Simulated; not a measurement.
# Sn3Au3Mg3Te2Li2K2, PBE: a self-consistent calculation at fixed positions

Program: an electronic-structure code (development build), plane waves with its own PAW datasets. The cell is a stack of two films. It was generated, and needn't be a real material.

## Input

Lengths are in Å, energies in eV and positions fractional. Keys for the starting density, mixing and convergence are left out.

```yaml
crystal:
  lattice:
    - [7.051159, 0.054349, -0.081747]
    - [-0.036054, -4.79815, -0.014652]
    - [-0.139165, 0.0376, 12.169735]
  atoms:
    - { symbol: Sn, position: [0.406472, 0.175258, 0.077595] }
    - { symbol: Sn, position: [0.88929, 0.676022, 0.250846] }
    - { symbol: Sn, position: [0.383007, 0.190359, 0.410151] }
    - { symbol: Au, position: [0.638179, 0.69103, 0.09738] }
    - { symbol: Au, position: [0.136435, 0.152191, 0.245319] }
    - { symbol: Au, position: [0.611826, 0.674456, 0.415306] }
    - { symbol: Mg, position: [0.894373, 0.174408, 0.07337] }
    - { symbol: Mg, position: [0.395705, 0.652418, 0.244319] }
    - { symbol: Mg, position: [0.896866, 0.133686, 0.418558] }
    - { symbol: Te, position: [0.924889, 0.919399, 0.871622] }
    - { symbol: Te, position: [0.510935, 0.412529, 0.645095] }
    - { symbol: Li, position: [0.71953, 0.874932, 0.666147] }
    - { symbol: Li, position: [0.723542, 0.40155, 0.865747] }
    - { symbol: K, position: [0.387877, 0.915616, 0.879926] }
    - { symbol: K, position: [0.043232, 0.401719, 0.656382] }
kpoints:
  mp_grid: { grid: [3, 4, 2], shift: [0.0, 0.0, 0.5] }
magnetization:
  spin_polarized: false
scf:
  occupations: { method: fermi_dirac }
  lower_state_search: "off"
hamiltonian:
  pseudopotentials: { kind: paw }
  xc: pbe
basis:
  ecutwfc: 420
```

## Result

- Free energy: -80742.0257 eV per cell, -5382.8017 eV per atom (its zero depends on the PAW datasets)
- Energy extrapolated to zero smearing: -80741.9441 eV per cell
- Valence electrons: 185
- k-points at the start of the run: 12
- Spin: not polarised

Electrons near each atom are the smooth valence density's integral over a sphere (radii in Å: Sn 1.40, Au 1.40, Mg 1.40, Te 1.40, Li 1.40, K 1.40). The spheres may overlap, only waves up to 11 Å⁻¹ are summed, and the values aren't ionic charges.

| Atom | Electrons |
|---|---|
| Sn 1 | 12.26 |
| Sn 2 | 12.29 |
| Sn 3 | 12.22 |
| Au 4 | 17.96 |
| Au 5 | 17.97 |
| Au 6 | 17.85 |
| Mg 7 | 8.88 |
| Mg 8 | 9.08 |
| Mg 9 | 8.81 |
| Te 10 | 14.20 |
| Te 11 | 14.13 |
| Li 12 | 2.60 |
| Li 13 | 2.59 |
| K 14 | 7.94 |
| K 15 | 7.84 |

Long-wave Fourier components of the smooth valence density, as its integral over the cell times exp(-iG·r), in electrons:

| h k l | d, Å | Re | Im |
|---|---|---|---|
| 0 0 1 | 12.167 | 3.95 | -43.1 |
| 1 0 0 | 7.049 | -16.9 | 15.1 |
| 1 0 -1 | 6.162 | 14.1 | 1.67 |
| 0 0 2 | 6.084 | -9.90 | 0.12 |
| 1 0 1 | 6.039 | 5.59 | 5.13 |
| 0 1 0 | 4.798 | 5.33 | -2.01 |
| 1 0 -2 | 4.659 | -22.0 | 4.12 |
| 1 0 2 | 4.554 | -21.5 | 28.1 |
| 0 1 -1 | 4.473 | 16.1 | 11.8 |
| 0 1 1 | 4.454 | 24.3 | 7.14 |
| 0 0 3 | 4.056 | 2.75 | -12.3 |
| 1 -1 0 | 3.995 | 58.2 | 2.58 |
| 1 1 0 | 3.938 | -9.07 | -27.3 |
| 1 -1 -1 | 3.804 | -9.85 | 20.3 |

This state isn't known to be the ground state.
